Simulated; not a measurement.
# Pt4Se8La4, PBE: a self-consistent calculation at fixed positions

Program: an electronic-structure code (development build), plane waves with its own PAW datasets. The cell is a known structure type with other elements put in, then strained and with its atoms displaced. It was generated, and needn't be a real material.

## Input

Lengths are in Å, energies in eV and positions fractional. Keys for the starting density, mixing and convergence are left out.

```yaml
crystal:
  lattice:
    - [7.097653, -0.120626, -0.176779]
    - [-0.144489, 8.635488, -0.200925]
    - [-1.957363, -0.125191, 6.885134]
  atoms:
    - { symbol: Pt, position: [0.223891, 0.629102, 0.016581] }
    - { symbol: Pt, position: [0.785012, 0.121185, 0.487829] }
    - { symbol: Pt, position: [0.790384, 0.363319, 0.005032] }
    - { symbol: Pt, position: [0.227178, 0.874463, 0.512842] }
    - { symbol: Se, position: [0.411339, 0.817807, 0.233654] }
    - { symbol: Se, position: [0.593565, 0.331546, 0.270077] }
    - { symbol: Se, position: [0.583914, 0.171614, 0.732503] }
    - { symbol: Se, position: [0.431018, 0.682074, 0.7646] }
    - { symbol: La, position: [0.291581, 0.355656, 0.486145] }
    - { symbol: La, position: [0.734066, 0.868, 0.02052] }
    - { symbol: La, position: [0.728816, 0.648894, 0.500955] }
    - { symbol: La, position: [0.279367, 0.151996, 0.99585] }
    - { symbol: Se, position: [0.964757, 0.578913, 0.199194] }
    - { symbol: Se, position: [0.023086, 0.077023, 0.290555] }
    - { symbol: Se, position: [0.033966, 0.410367, 0.775342] }
    - { symbol: Se, position: [0.964329, 0.941063, 0.713458] }
kpoints:
  mp_grid: { grid: [3, 2, 3], shift: [0.5, 0.5, 0.0] }
magnetization:
  spin_polarized: false
scf:
  occupations: { method: fermi_dirac }
  lower_state_search: "off"
hamiltonian:
  pseudopotentials: { kind: paw }
  xc: pbe
basis:
  ecutwfc: 420
```

## Result

- Free energy: -118859.8851 eV per cell, -7428.7428 eV per atom (its zero depends on the PAW datasets)
- Energy extrapolated to zero smearing: -118859.6788 eV per cell
- Valence electrons: 244
- k-points at the start of the run: 9
- Spin: not polarised

Electrons near each atom are the smooth valence density's integral over a sphere (radii in Å: Pt 1.40, Se 1.40, La 1.40). The spheres may overlap, only waves up to 11 Å⁻¹ are summed, and the values aren't ionic charges.

| Atom | Electrons |
|---|---|
| Pt 1 | 17.01 |
| Pt 2 | 17.00 |
| Pt 3 | 16.93 |
| Pt 4 | 16.79 |
| Se 5 | 15.23 |
| Se 6 | 15.13 |
| Se 7 | 15.10 |
| Se 8 | 15.07 |
| La 9 | 8.17 |
| La 10 | 8.21 |
| La 11 | 8.16 |
| La 12 | 8.16 |
| Se 13 | 15.18 |
| Se 14 | 15.15 |
| Se 15 | 15.03 |
| Se 16 | 15.16 |

Long-wave Fourier components of the smooth valence density, as its integral over the cell times exp(-iG·r), in electrons:

| h k l | d, Å | Re | Im |
|---|---|---|---|
| 0 1 0 | 8.625 | 2.99 | -2.19 |
| 0 0 1 | 6.829 | -0.76 | -3.00 |
| 1 0 0 | 6.774 | 13.5 | 2.63 |
| 1 0 -1 | 5.741 | 0.11 | -1.79 |
| 0 1 -1 | 5.481 | -37.4 | 1.28 |
| 1 -1 0 | 5.449 | -37.5 | 5.96 |
| 0 1 1 | 5.235 | -33.1 | 8.90 |
| 1 1 0 | 5.213 | 41.3 | -2.93 |
| 1 1 -1 | 4.782 | -5.51 | 0.10 |
| 1 -1 -1 | 4.777 | -2.19 | 2.17 |
| 0 2 0 | 4.312 | -9.75 | -0.35 |
| 1 0 1 | 4.220 | 3.30 | -3.60 |
| 1 -1 1 | 3.880 | -39.1 | 5.75 |
| 0 2 -1 | 3.727 | -2.08 | -1.51 |

This state isn't known to be the ground state.
